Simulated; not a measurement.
# Na2Ge2Au2, PBE: a self-consistent calculation at fixed positions

Program: an electronic-structure code (development build), plane waves with its own PAW datasets. The cell is strained, with displaced atoms. It was generated, and needn't be a real material.

## Input

Lengths are in Å, energies in eV and positions fractional. Keys for the starting density, mixing and convergence are left out.

```yaml
crystal:
  lattice:
    - [-2.166517, 3.519134, 3.629474]
    - [4.327306, -0.030428, 0.02588]
    - [2.116713, 3.508918, -3.648899]
  atoms:
    - { symbol: Na, position: [0.59491, 0.594297, 0.400688] }
    - { symbol: Na, position: [0.218185, 0.717917, 0.777108] }
    - { symbol: Ge, position: [0.636132, 0.330533, 0.00614] }
    - { symbol: Ge, position: [0.996773, 0.312994, 0.36737] }
    - { symbol: Au, position: [0.213185, 0.997925, 0.205185] }
    - { symbol: Au, position: [0.798395, 0.005587, 0.788555] }
kpoints:
  mp_grid: { grid: [4, 5, 4], shift: [0.5, 0.0, 0.5] }
magnetization:
  spin_polarized: false
scf:
  occupations: { method: fermi_dirac }
  lower_state_search: "off"
hamiltonian:
  pseudopotentials: { kind: paw }
  xc: pbe
basis:
  ecutwfc: 420
```

## Result

- Free energy: -37862.8545 eV per cell, -6310.4758 eV per atom (its zero depends on the PAW datasets)
- Energy extrapolated to zero smearing: -37862.8224 eV per cell
- Valence electrons: 84
- k-points at the start of the run: 40
- Spin: not polarised

Electrons near each atom are the smooth valence density's integral over a sphere (radii in Å: Na 1.40, Ge 1.40, Au 1.40). The spheres may overlap, only waves up to 11 Å⁻¹ are summed, and the values aren't ionic charges.

| Atom | Electrons |
|---|---|
| Na 1 | 8.41 |
| Na 2 | 8.42 |
| Ge 3 | 13.18 |
| Ge 4 | 13.19 |
| Au 5 | 18.04 |
| Au 6 | 18.04 |

Long-wave Fourier components of the smooth valence density, as its integral over the cell times exp(-iG·r), in electrons:

| h k l | d, Å | Re | Im |
|---|---|---|---|
| 0 0 1 | 5.078 | 7.11 | -6.06 |
| 1 0 0 | 5.050 | 7.57 | 5.73 |
| 0 1 0 | 3.742 | 10.7 | -8.62 |
| 1 -1 0 | 3.708 | -1.48 | -0.45 |
| 1 -1 -1 | 3.703 | 12.7 | -9.99 |
| 0 1 1 | 3.662 | -2.46 | 0.61 |
| 1 0 -1 | 3.652 | 8.22 | 4.67 |
| 1 0 1 | 3.514 | -22.3 | 1.06 |
| 0 1 -1 | 2.619 | 17.2 | -8.71 |
| 1 1 0 | 2.595 | 19.2 | -10.0 |
| 2 -1 -1 | 2.585 | 17.5 | -8.68 |
| 1 -1 1 | 2.581 | -18.7 | -20.5 |
| 1 -1 -2 | 2.576 | 19.3 | -9.90 |
| 2 -1 0 | 2.561 | -19.2 | 21.7 |

This state isn't known to be the ground state.
